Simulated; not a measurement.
# H4Al4Sr2, PBE: a self-consistent calculation at fixed positions

Program: an electronic-structure code (development build), plane waves with its own PAW datasets. The cell is strained, with displaced atoms. It was generated, and needn't be a real material.

## Input

Lengths are in Å, energies in eV and positions fractional. Keys for the starting density, mixing and convergence are left out.

```yaml
crystal:
  lattice:
    - [6.863777, 3.916641, 0.019263]
    - [-2.275729, 3.895516, -0.041074]
    - [0.031476, -0.031311, 4.700863]
  atoms:
    - { symbol: H, position: [0.166362, 0.498195, 0.098399] }
    - { symbol: H, position: [0.665079, 0.00232, 0.091581] }
    - { symbol: H, position: [0.333576, 0.99932, 0.902713] }
    - { symbol: H, position: [0.82828, 0.496275, 0.908331] }
    - { symbol: Al, position: [0.171598, 0.493714, 0.464496] }
    - { symbol: Al, position: [0.664505, 0.996606, 0.468181] }
    - { symbol: Al, position: [0.330415, 0.999628, 0.537008] }
    - { symbol: Al, position: [0.837992, 0.497715, 0.543381] }
    - { symbol: Sr, position: [0.003891, 0.011365, 0.002908] }
    - { symbol: Sr, position: [0.503976, 0.493626, 0.995447] }
kpoints:
  mp_grid: { grid: [3, 4, 4], shift: [0.0, 0.0, 0.0] }
magnetization:
  spin_polarized: false
scf:
  occupations: { method: fermi_dirac }
  lower_state_search: "off"
hamiltonian:
  pseudopotentials: { kind: paw }
  xc: pbe
basis:
  ecutwfc: 420
```

## Result

- Free energy: -9304.8729 eV per cell, -930.4873 eV per atom (its zero depends on the PAW datasets)
- Energy extrapolated to zero smearing: -9304.8598 eV per cell
- Valence electrons: 36
- k-points at the start of the run: 26
- Spin: not polarised

Electrons near each atom are the smooth valence density's integral over a sphere (radii in Å: H 0.66, Al 1.40, Sr 1.40). The spheres may overlap, only waves up to 11 Å⁻¹ are summed, and the values aren't ionic charges.

| Atom | Electrons |
|---|---|
| H 1 | 0.67 |
| H 2 | 0.65 |
| H 3 | 0.67 |
| H 4 | 0.67 |
| Al 5 | 2.21 |
| Al 6 | 2.14 |
| Al 7 | 2.21 |
| Al 8 | 2.18 |
| Sr 9 | 8.02 |
| Sr 10 | 8.02 |

Long-wave Fourier components of the smooth valence density, as its integral over the cell times exp(-iG·r), in electrons:

| h k l | d, Å | Re | Im |
|---|---|---|---|
| 1 0 0 | 7.902 | -0.03 | -0.09 |
| 0 0 1 | 4.700 | 10.4 | 0.20 |
| 0 1 0 | 4.511 | -0.01 | -0.84 |
| 1 0 1 | 4.048 | -0.11 | -0.19 |
| 1 0 -1 | 4.031 | 0.06 | 0.41 |
| 2 0 0 | 3.951 | 8.01 | -0.61 |
| 1 -1 0 | 3.935 | 8.06 | -0.06 |
| 1 1 0 | 3.901 | 7.98 | -0.55 |
| 0 1 -1 | 3.284 | -0.01 | -0.38 |
| 0 1 1 | 3.225 | -0.02 | -0.76 |
| 1 -1 1 | 3.045 | 11.1 | -0.12 |
| 2 0 1 | 3.032 | 7.21 | -0.49 |
| 1 1 -1 | 3.022 | 7.20 | -0.45 |
| 2 0 -1 | 3.017 | 10.9 | -0.50 |

This state isn't known to be the ground state.
